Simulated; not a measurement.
# NC2H5, a composed functional: a self-consistent calculation at fixed positions

Program: an electronic-structure code (development build), plane waves with its own PAW datasets. The system is an isolated atom, molecule or cluster in a periodic box.

## Input

Lengths are in Å, energies in eV and positions fractional. Keys for the starting density, mixing and convergence are left out.

```yaml
crystal:
  lattice:
    - [10.030263, 0.0, 0.0]
    - [0.0, 10.843395, 0.0]
    - [0.0, 0.0, 11.572387]
  atoms:
    - { symbol: "N", position: [0.489442112, 0.495153415, 0.617224873] }
    - { symbol: C, position: [0.540605946, 0.45655155, 0.501146578] }
    - { symbol: C, position: [0.572372736, 0.541153122, 0.424410843] }
    - { symbol: H, position: [0.482217277, 0.413567912, 0.659158154] }
    - { symbol: H, position: [0.393245311, 0.524842963, 0.604284746] }
    - { symbol: H, position: [0.549292838, 0.363756361, 0.480537596] }
    - { symbol: H, position: [0.606754689, 0.516312657, 0.340841846] }
    - { symbol: H, position: [0.570162249, 0.636243639, 0.445658517] }
kpoints:
  mp_grid: { grid: [1, 1, 1], shift: [0.0, 0.0, 0.0] }
magnetization:
  spin_polarized: false
scf:
  occupations: { method: gaussian, width: 0.1171 }
  lower_state_search: "off"
hamiltonian:
  pseudopotentials: { kind: paw }
  xc: { exchange: { rpw86: 0.53, rpbe: 0.47 }, correlation: vwn5 }
basis:
  ecutwfc: 420
```

## Result

- Free energy: -995.0575 eV per cell, -124.3822 eV per atom (its zero depends on the PAW datasets)
- Energy extrapolated to zero smearing: -995.0575 eV per cell
- Valence electrons: 18
- k-points at the start of the run: 1
- Spin: not polarised

Electrons near each atom are the smooth valence density's integral over a sphere (radii in Å: N 1.02, C 1.06, H 0.66). The spheres may overlap, only waves up to 11 Å⁻¹ are summed, and the values aren't ionic charges.

| Atom | Electrons |
|---|---|
| N 1 | 5.40 |
| C 2 | 4.70 |
| C 3 | 4.70 |
| H 4 | 0.99 |
| H 5 | 0.95 |
| H 6 | 0.96 |
| H 7 | 0.92 |
| H 8 | 0.92 |

Long-wave Fourier components of the smooth valence density, as its integral over the cell times exp(-iG·r), in electrons:

| h k l | d, Å | Re | Im |
|---|---|---|---|
| 0 0 1 | 11.572 | -14.6 | 1.68 |
| 0 1 0 | 10.843 | -16.3 | -0.33 |
| 1 0 0 | 10.030 | -16.1 | 3.01 |
| 0 1 1 | 7.913 | 14.1 | -1.39 |
| 0 1 -1 | 7.913 | 12.1 | 2.07 |
| 1 0 1 | 7.580 | 15.0 | -4.55 |
| 1 0 -1 | 7.580 | 11.1 | -0.77 |
| 1 1 0 | 7.363 | 14.3 | -2.15 |
| 1 -1 0 | 7.363 | 14.9 | -3.05 |
| 1 1 1 | 6.212 | -14.2 | 4.05 |
| 1 1 -1 | 6.212 | -8.90 | -0.35 |
| 1 -1 1 | 6.212 | -12.8 | 4.34 |
| 1 -1 -1 | 6.212 | -11.1 | 1.08 |
| 0 0 2 | 5.786 | 6.87 | -1.70 |

This state isn't known to be the ground state.
